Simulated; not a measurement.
# I4Tl2Ag2, PBE: a self-consistent calculation at fixed positions

Program: an electronic-structure code (development build), plane waves with its own PAW datasets. The cell is strained, with displaced atoms. It was generated, and needn't be a real material.

## Input

Lengths are in Å, energies in eV and positions fractional. Keys for the starting density, mixing and convergence are left out.

```yaml
crystal:
  lattice:
    - [-4.271652, 4.122451, 3.818125]
    - [4.179086, -4.231715, 3.836305]
    - [4.395979, 4.356042, -3.937089]
  atoms:
    - { symbol: I, position: [0.701554, 0.177033, 0.879176] }
    - { symbol: I, position: [0.184011, 0.319704, 0.503315] }
    - { symbol: I, position: [0.292957, 0.821874, 0.133944] }
    - { symbol: I, position: [0.825993, 0.698203, 0.50628] }
    - { symbol: Tl, position: [0.274079, 0.260676, 0.010883] }
    - { symbol: Tl, position: [0.753317, 0.739736, 0.003916] }
    - { symbol: Ag, position: [0.262724, 0.763895, 0.513449] }
    - { symbol: Ag, position: [0.763536, 0.265685, 0.49233] }
kpoints:
  mp_grid: { grid: [3, 3, 3], shift: [0.0, 0.5, 0.5] }
magnetization:
  spin_polarized: false
scf:
  occupations: { method: methfessel_paxton, width: 0.0525 }
  lower_state_search: "off"
hamiltonian:
  pseudopotentials: { kind: paw }
  xc: pbe
basis:
  ecutwfc: 420
```

## Result

- Free energy: -68124.4616 eV per cell, -8515.5577 eV per atom (its zero depends on the PAW datasets)
- Energy extrapolated to zero smearing: -68124.4616 eV per cell
- Valence electrons: 132
- k-points at the start of the run: 14
- Spin: not polarised

Electrons near each atom are the smooth valence density's integral over a sphere (radii in Å: I 1.40, Tl 1.40, Ag 1.40). The spheres may overlap, only waves up to 11 Å⁻¹ are summed, and the values aren't ionic charges.

| Atom | Electrons |
|---|---|
| I 1 | 15.07 |
| I 2 | 15.09 |
| I 3 | 15.07 |
| I 4 | 15.08 |
| Tl 5 | 11.11 |
| Tl 6 | 11.12 |
| Ag 7 | 17.91 |
| Ag 8 | 17.89 |

Long-wave Fourier components of the smooth valence density, as its integral over the cell times exp(-iG·r), in electrons:

| h k l | d, Å | Re | Im |
|---|---|---|---|
| 0 0 1 | 6.114 | -21.3 | -0.34 |
| 1 -1 0 | 5.941 | -21.6 | -2.06 |
| 1 0 -1 | 5.774 | -1.29 | 1.06 |
| 0 1 -1 | 5.759 | 2.72 | -0.95 |
| 0 1 0 | 5.643 | 0.39 | 0.67 |
| 1 0 0 | 5.601 | 2.98 | -0.42 |
| 1 -1 -1 | 4.285 | 16.7 | -1.59 |
| 1 -1 1 | 4.237 | 10.6 | -1.97 |
| 1 1 -1 | 3.825 | 2.62 | 5.37 |
| 1 0 -2 | 3.500 | 34.8 | 2.30 |
| 0 1 -2 | 3.483 | -33.7 | -1.61 |
| 0 1 1 | 3.407 | 26.3 | -1.26 |
| 2 -1 -1 | 3.400 | -34.2 | -1.53 |
| 1 -2 1 | 3.391 | 22.1 | 0.86 |

This state isn't known to be the ground state.
